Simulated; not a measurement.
# Tl3TiPd2Sr2, PBE: a self-consistent calculation at fixed positions

Program: an electronic-structure code (development build), plane waves with its own PAW datasets. The cell is a crystal's, with a point defect. It was generated, and needn't be a real material.

## Input

Lengths are in Å, energies in eV and positions fractional. Keys for the starting density, mixing and convergence are left out.

```yaml
crystal:
  lattice:
    - [4.354716, -0.008473, -0.071195]
    - [2.18773, -5.256912, 0.009312]
    - [0.129024, 0.066482, -7.812434]
  atoms:
    - { symbol: Tl, position: [0.144435, 0.708906, 0.449622] }
    - { symbol: Tl, position: [0.848228, 0.301977, 0.934503] }
    - { symbol: Ti, position: [0.882178, 0.28737, 0.554105] }
    - { symbol: Tl, position: [0.115755, 0.742427, 0.057377] }
    - { symbol: Pd, position: [0.254767, 0.428708, 0.747133] }
    - { symbol: Pd, position: [0.703362, 0.570915, 0.263322] }
    - { symbol: Sr, position: [0.413332, 0.103941, 0.237427] }
    - { symbol: Sr, position: [0.584013, 0.874789, 0.763694] }
kpoints:
  mp_grid: { grid: [5, 4, 3], shift: [0.0, 0.0, 0.0] }
magnetization:
  spin_polarized: false
scf:
  occupations: { method: fermi_dirac }
  lower_state_search: "off"
hamiltonian:
  pseudopotentials: { kind: paw }
  xc: pbe
basis:
  ecutwfc: 420
```

## Result

- Free energy: -57867.4660 eV per cell, -7233.4333 eV per atom (its zero depends on the PAW datasets)
- Energy extrapolated to zero smearing: -57867.3581 eV per cell
- Valence electrons: 107
- k-points at the start of the run: 31
- Spin: not polarised

Electrons near each atom are the smooth valence density's integral over a sphere (radii in Å: Tl 1.40, Ti 1.40, Pd 1.40, Sr 1.40). The spheres may overlap, only waves up to 11 Å⁻¹ are summed, and the values aren't ionic charges.

| Atom | Electrons |
|---|---|
| Tl 1 | 11.50 |
| Tl 2 | 11.51 |
| Ti 3 | 10.71 |
| Tl 4 | 11.47 |
| Pd 5 | 17.48 |
| Pd 6 | 17.43 |
| Sr 7 | 8.16 |
| Sr 8 | 8.17 |

Long-wave Fourier components of the smooth valence density, as its integral over the cell times exp(-iG·r), in electrons:

| h k l | d, Å | Re | Im |
|---|---|---|---|
| 0 0 1 | 7.808 | -0.12 | 0.62 |
| 0 1 0 | 5.252 | -25.7 | 1.64 |
| 0 1 -1 | 4.393 | -13.4 | 1.65 |
| 0 1 1 | 4.324 | 19.8 | -1.60 |
| 1 1 0 | 4.027 | 0.60 | -2.84 |
| 1 0 0 | 4.015 | 8.79 | -0.41 |
| 0 0 2 | 3.904 | -13.0 | 2.26 |
| 1 0 1 | 3.626 | 10.8 | 4.77 |
| 1 1 1 | 3.615 | -13.6 | -2.14 |
| 1 1 -1 | 3.545 | 13.8 | 4.58 |
| 1 0 -1 | 3.518 | -12.5 | -2.41 |
| 0 1 -2 | 3.159 | 10.9 | 3.38 |
| 0 1 2 | 3.108 | 8.62 | -2.48 |
| 1 0 2 | 2.852 | 20.7 | -1.38 |

This state isn't known to be the ground state.
